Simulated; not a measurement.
# ITmO4Bi2, r2SCAN: a self-consistent calculation at fixed positions

Program: an electronic-structure code (development build), plane waves with its own PAW datasets. The cell is a slab in vacuum. It was generated, and needn't be a real material.

## Input

Lengths are in Å, energies in eV and positions fractional. Keys for the starting density, mixing and convergence are left out.

```yaml
crystal:
  lattice:
    - [3.888056, 0.0, 0.0]
    - [-0.342019, 9.447964, 0.0]
    - [0.0, 0.0, 16.857159]
  atoms:
    - { symbol: I, position: [0.934081, 0.522563, 0.053068] }
    - { symbol: Tm, position: [0.009949, 0.978393, 0.024351] }
    - { symbol: O, position: [0.01963, 0.863567, 0.176817] }
    - { symbol: O, position: [0.464739, 0.89907, 0.078152] }
    - { symbol: O, position: [0.02291, 0.128198, 0.170951] }
    - { symbol: O, position: [0.5148, 0.165095, 0.067656] }
    - { symbol: Bi, position: [0.560023, 0.720839, 0.158867] }
    - { symbol: Bi, position: [0.493272, 0.286593, 0.173566] }
kpoints:
  mp_grid: { grid: [5, 2, 1], shift: [0.5, 0.0, 0.0] }
magnetization:
  spin_polarized: true
scf:
  occupations: { method: fermi_dirac, width: 0.0228 }
hamiltonian:
  pseudopotentials: { kind: paw }
  xc: r2scan
basis:
  ecutwfc: 500
```

## Result

- Free energy: -47543.4119 eV per cell, -5942.9265 eV per atom (its zero depends on the PAW datasets)
- Energy extrapolated to zero smearing: -47543.4073 eV per cell
- Valence electrons: 94
- k-points at the start of the run: 6
- Spin: collinear
- Total spin moment of the cell: about 2.0 μB

Electrons near each atom are the smooth valence density's integral over a sphere (radii in Å: I 1.40, Tm 1.40, O 0.95, Bi 1.40). The spheres may overlap, only waves up to 11 Å⁻¹ are summed, and the values aren't ionic charges. The spin moments are the program's own, from other spheres that don't overlap.

| Atom | Electrons | Spin moment, μB |
|---|---|---|
| I 1 | 15.11 | -0.01 |
| Tm 2 | 20.65 | 1.62 |
| O 3 | 5.48 | 0.11 |
| O 4 | 5.64 | 0.02 |
| O 5 | 5.40 | 0.24 |
| O 6 | 5.54 | 0.10 |
| Bi 7 | 12.66 | 0.00 |
| Bi 8 | 12.63 | -0.01 |

Long-wave Fourier components of the smooth valence density, as its integral over the cell times exp(-iG·r), in electrons:

| h k l | d, Å | Re | Im |
|---|---|---|---|
| 0 0 1 | 16.857 | 69.0 | -50.2 |
| 0 1 0 | 9.448 | 15.7 | 3.89 |
| 0 0 2 | 8.429 | 20.0 | -58.8 |
| 0 1 1 | 8.242 | 14.4 | 0.18 |
| 0 1 -1 | 8.242 | 13.3 | 8.57 |
| 0 1 2 | 6.290 | 12.6 | -0.83 |
| 0 1 -2 | 6.290 | 7.60 | 9.47 |
| 0 0 3 | 5.619 | -6.95 | -30.9 |
| 0 1 3 | 4.830 | 12.3 | -1.29 |
| 0 1 -3 | 4.830 | 4.19 | 5.31 |
| 0 2 0 | 4.724 | 9.00 | 2.59 |
| 0 2 1 | 4.549 | 19.5 | 12.7 |
| 0 2 -1 | 4.549 | 17.3 | -9.65 |
| 0 0 4 | 4.214 | 1.64 | -5.88 |

This state isn't known to be the ground state. An open f shell has many self-consistent states, and a run often ends in a higher one.
